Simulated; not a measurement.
# S8Cu4Cd2Ge2, a composed functional: a self-consistent calculation at fixed positions

Program: an electronic-structure code (development build), plane waves with its own PAW datasets. The cell is strained, with displaced atoms. It was generated, and needn't be a real material.

## Input

Lengths are in Å, energies in eV and positions fractional. Keys for the starting density, mixing and convergence are left out.

```yaml
crystal:
  lattice:
    - [7.530798, -0.016254, 0.030854]
    - [-0.013851, 6.492318, -0.090191]
    - [0.025267, -0.086669, 6.140625]
  atoms:
    - { symbol: S, position: [0.187183, 0.359281, 0.381022] }
    - { symbol: S, position: [0.264259, 0.672367, 0.825902] }
    - { symbol: S, position: [0.813583, 0.316471, 0.374461] }
    - { symbol: S, position: [0.737115, 0.662496, 0.8774] }
    - { symbol: S, position: [0.008885, 0.20687, 0.833738] }
    - { symbol: S, position: [0.50786, 0.814224, 0.351491] }
    - { symbol: Cu, position: [0.288241, 0.375635, 0.022885] }
    - { symbol: Cu, position: [0.23559, 0.678801, 0.49768] }
    - { symbol: Cu, position: [0.725163, 0.320262, 0.981302] }
    - { symbol: Cu, position: [0.745844, 0.706301, 0.460349] }
    - { symbol: S, position: [0.003099, 0.806057, 0.360996] }
    - { symbol: S, position: [0.49968, 0.154602, 0.902403] }
    - { symbol: Cd, position: [0.000566, 0.866628, 0.028167] }
    - { symbol: Cd, position: [0.508086, 0.169241, 0.514343] }
    - { symbol: Ge, position: [0.988779, 0.195559, 0.518614] }
    - { symbol: Ge, position: [0.504256, 0.802808, 0.958039] }
kpoints:
  mp_grid: { grid: [3, 3, 3], shift: [0.5, 0.5, 0.0] }
magnetization:
  spin_polarized: false
scf:
  occupations: { method: methfessel_paxton, width: 0.0101 }
  lower_state_search: "off"
hamiltonian:
  pseudopotentials: { kind: paw }
  xc: { exchange: pbe, correlation: lda }
basis:
  ecutwfc: 420
```

## Result

- Free energy: -59256.7059 eV per cell, -3703.5441 eV per atom (its zero depends on the PAW datasets)
- Energy extrapolated to zero smearing: -59256.7059 eV per cell
- Valence electrons: 192
- k-points at the start of the run: 14
- Spin: not polarised

Electrons near each atom are the smooth valence density's integral over a sphere (radii in Å: S 1.32, Cu 1.40, Cd 1.40, Ge 1.40). The spheres may overlap, only waves up to 11 Å⁻¹ are summed, and the values aren't ionic charges.

| Atom | Electrons |
|---|---|
| S 1 | 5.75 |
| S 2 | 5.77 |
| S 3 | 6.03 |
| S 4 | 5.67 |
| S 5 | 5.77 |
| S 6 | 5.64 |
| Cu 7 | 18.62 |
| Cu 8 | 19.27 |
| Cu 9 | 18.82 |
| Cu 10 | 18.96 |
| S 11 | 5.91 |
| S 12 | 5.73 |
| Cd 13 | 19.09 |
| Cd 14 | 18.79 |
| Ge 15 | 14.55 |
| Ge 16 | 13.51 |

Long-wave Fourier components of the smooth valence density, as the integral over the cell of the density times exp(-iG·r), in electrons:

| h k l | d, Å | Re | Im |
|---|---|---|---|
| 1 0 0 | 7.531 | -2.73 | 2.33 |
| 0 1 0 | 6.490 | -5.86 | 2.80 |
| 0 0 1 | 6.139 | -1.32 | -1.68 |
| 1 -1 0 | 4.926 | -0.32 | 1.55 |
| 1 1 0 | 4.906 | 7.78 | 15.9 |
| 1 0 1 | 4.777 | -1.30 | -6.94 |
| 1 0 -1 | 4.739 | -2.56 | 7.73 |
| 0 1 -1 | 4.524 | -10.4 | -12.0 |
| 0 1 1 | 4.399 | 3.80 | -8.26 |
| 1 -1 1 | 3.893 | 10.8 | -13.6 |
| 1 1 -1 | 3.863 | 9.74 | -1.31 |
| 1 1 1 | 3.803 | 22.5 | 8.71 |
| 1 -1 -1 | 3.793 | 16.6 | 4.89 |
| 2 0 0 | 3.765 | -6.88 | -2.75 |

This state isn't known to be the ground state.
